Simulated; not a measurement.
# Pb2Al2C4, HSE06: a self-consistent calculation at fixed positions

Program: an electronic-structure code (development build), plane waves with its own PAW datasets. The cell is a known structure type with other elements put in, at an estimated volume. It was generated, and needn't be a real material.

## Input

Lengths are in Å, energies in eV and positions fractional. Keys for the starting density, mixing and convergence are left out.

```yaml
crystal:
  lattice:
    - [3.084497, 0.0, 0.0]
    - [-1.542249, 2.671256, 0.0]
    - [0.0, 0.0, 12.119421]
  atoms:
    - { symbol: Pb, position: [0.3333, 0.6667, 0.25] }
    - { symbol: Pb, position: [0.6666, 0.3333, 0.75] }
    - { symbol: Al, position: [0.0, 0.0, 0.0] }
    - { symbol: Al, position: [0.0, 0.0, 0.5] }
    - { symbol: C, position: [0.3333, 0.6667, 0.0765] }
    - { symbol: C, position: [0.6666, 0.3333, 0.5765] }
    - { symbol: C, position: [0.3333, 0.6667, 0.4235] }
    - { symbol: C, position: [0.6667, 0.3334, 0.9235] }
kpoints:
  mp_grid: { grid: [4, 4, 1], shift: [0, 0, 0] }
magnetization:
  spin_polarized: false
scf:
  occupations: { method: gaussian, width: 0.0689 }
hamiltonian:
  pseudopotentials: { kind: paw }
  xc: hse06
basis:
  ecutwfc: 420
```

## Result

The hybrid ran on the mesh above. Its free energy and density were then corrected to a 7×7×2 mesh, by adding the change that a PBE run showed between the two meshes.

- Free energy: -25885.0140 eV per cell, -3235.6268 eV per atom (its zero depends on the PAW datasets)
- Valence electrons: 50
- k-points at the start of the run: 10
- Spin: not polarised

Electrons near each atom are the smooth valence density's integral over a sphere (radii in Å: Pb 1.40, Al 1.40, C 1.06). The spheres may overlap, only waves up to 11 Å⁻¹ are summed, and the values aren't ionic charges.

| Atom | Electrons |
|---|---|
| Pb 1 | 12.43 |
| Pb 2 | 12.43 |
| Al 3 | 3.45 |
| Al 4 | 3.45 |
| C 5 | 3.80 |
| C 6 | 3.80 |
| C 7 | 3.80 |
| C 8 | 3.80 |

Long-wave Fourier components of the smooth valence density, as its integral over the cell times exp(-iG·r), in electrons:

| h k l | d, Å | Re | Im |
|---|---|---|---|
| 0 0 2 | 6.060 | -11.0 | 0.00 |
| 0 0 4 | 3.030 | 12.8 | 0.00 |
| 0 1 0 | 2.671 | -10.1 | 0.00 |
| 1 -1 0 | 2.671 | -10.1 | 0.00 |
| 1 0 0 | 2.671 | -10.1 | 0.00 |
| 0 1 1 | 2.609 | 14.2 | 0.00 |
| 0 1 -1 | 2.609 | -14.2 | 0.00 |
| 1 -1 1 | 2.609 | 14.2 | 0.00 |
| 1 -1 -1 | 2.609 | -14.2 | 0.00 |
| 1 0 1 | 2.609 | -14.2 | 0.00 |
| 1 0 -1 | 2.609 | 14.2 | 0.00 |
| 0 1 2 | 2.444 | 4.06 | 0.00 |
| 0 1 -2 | 2.444 | 4.06 | 0.00 |
| 1 -1 2 | 2.444 | 4.06 | 0.00 |

This state isn't known to be the ground state.
